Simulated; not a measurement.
# Os4Se8, r2SCAN with spin-orbit coupling: a self-consistent calculation at fixed positions

Program: an electronic-structure code (development build), plane waves with its own PAW datasets. The cell is a known structure type with other elements put in, at an estimated volume. It was generated, and needn't be a real material.

## Input

Lengths are in Å, energies in eV and positions fractional. Keys for the starting density, mixing and convergence are left out.

```yaml
crystal:
  lattice:
    - [5.956415, 0.0, 0.0]
    - [0.0, 5.956415, 0.0]
    - [0.0, 0.0, 5.956415]
  atoms:
    - { symbol: Os, position: [0.0, 0.0, 0.0] }
    - { symbol: Os, position: [0.5, 0.0, 0.5] }
    - { symbol: Os, position: [0.5, 0.5, 0.0] }
    - { symbol: Os, position: [0.0, 0.5, 0.5] }
    - { symbol: Se, position: [0.625, 0.625, 0.625] }
    - { symbol: Se, position: [0.875, 0.375, 0.125] }
    - { symbol: Se, position: [0.125, 0.875, 0.375] }
    - { symbol: Se, position: [0.375, 0.125, 0.875] }
    - { symbol: Se, position: [0.375, 0.375, 0.375] }
    - { symbol: Se, position: [0.125, 0.625, 0.875] }
    - { symbol: Se, position: [0.875, 0.125, 0.625] }
    - { symbol: Se, position: [0.625, 0.875, 0.125] }
kpoints:
  mp_grid: { grid: [3, 3, 3], shift: [0.0, 0.0, 0.0] }
magnetization:
  noncollinear: true
  spin_orbit: true
scf:
  occupations: { method: fermi_dirac }
hamiltonian:
  pseudopotentials: { kind: paw_fr }
  xc: r2scan
basis:
  ecutwfc: 500
```

## Result

- Free energy: -89293.6855 eV per cell, -7441.1405 eV per atom (its zero depends on the PAW datasets)
- Energy extrapolated to zero smearing: -89293.6685 eV per cell
- Valence electrons: 192
- k-points at the start of the run: 4
- Spin: spinor wavefunctions, with every site's spin moment under 0.01 μB

Electrons near each atom are the smooth valence density's integral over a sphere (radii in Å: Os 1.40, Se 1.40). The spheres may overlap, only waves up to 11 Å⁻¹ are summed, and the values aren't ionic charges.

| Atom | Electrons |
|---|---|
| Os 1 | 15.14 |
| Os 2 | 15.14 |
| Os 3 | 15.14 |
| Os 4 | 15.14 |
| Se 5 | 15.30 |
| Se 6 | 15.30 |
| Se 7 | 15.30 |
| Se 8 | 15.30 |
| Se 9 | 15.30 |
| Se 10 | 15.30 |
| Se 11 | 15.30 |
| Se 12 | 15.30 |

Long-wave Fourier components of the smooth valence density, as the integral over the cell of the density times exp(-iG·r), in electrons:

| h k l | d, Å | Re | Im |
|---|---|---|---|
| 1 1 1 | 3.439 | 8.17 | 0.00 |
| 1 1 -1 | 3.439 | 8.17 | 0.00 |
| 1 -1 1 | 3.439 | 8.17 | 0.00 |
| 1 -1 -1 | 3.439 | 8.17 | 0.00 |
| 0 0 2 | 2.978 | 36.3 | 0.00 |
| 0 2 0 | 2.978 | 36.3 | 0.00 |
| 2 0 0 | 2.978 | 36.3 | 0.00 |
| 0 2 1 | 2.664 | 56.4 | 0.00 |
| 0 2 -1 | 2.664 | -56.4 | 0.00 |
| 1 0 2 | 2.664 | 56.4 | 0.00 |
| 1 0 -2 | 2.664 | -56.4 | 0.00 |
| 2 1 0 | 2.664 | 56.4 | 0.00 |
| 2 -1 0 | 2.664 | -56.4 | 0.00 |
| 1 1 2 | 2.432 | -37.3 | 0.00 |

This state isn't known to be the ground state.
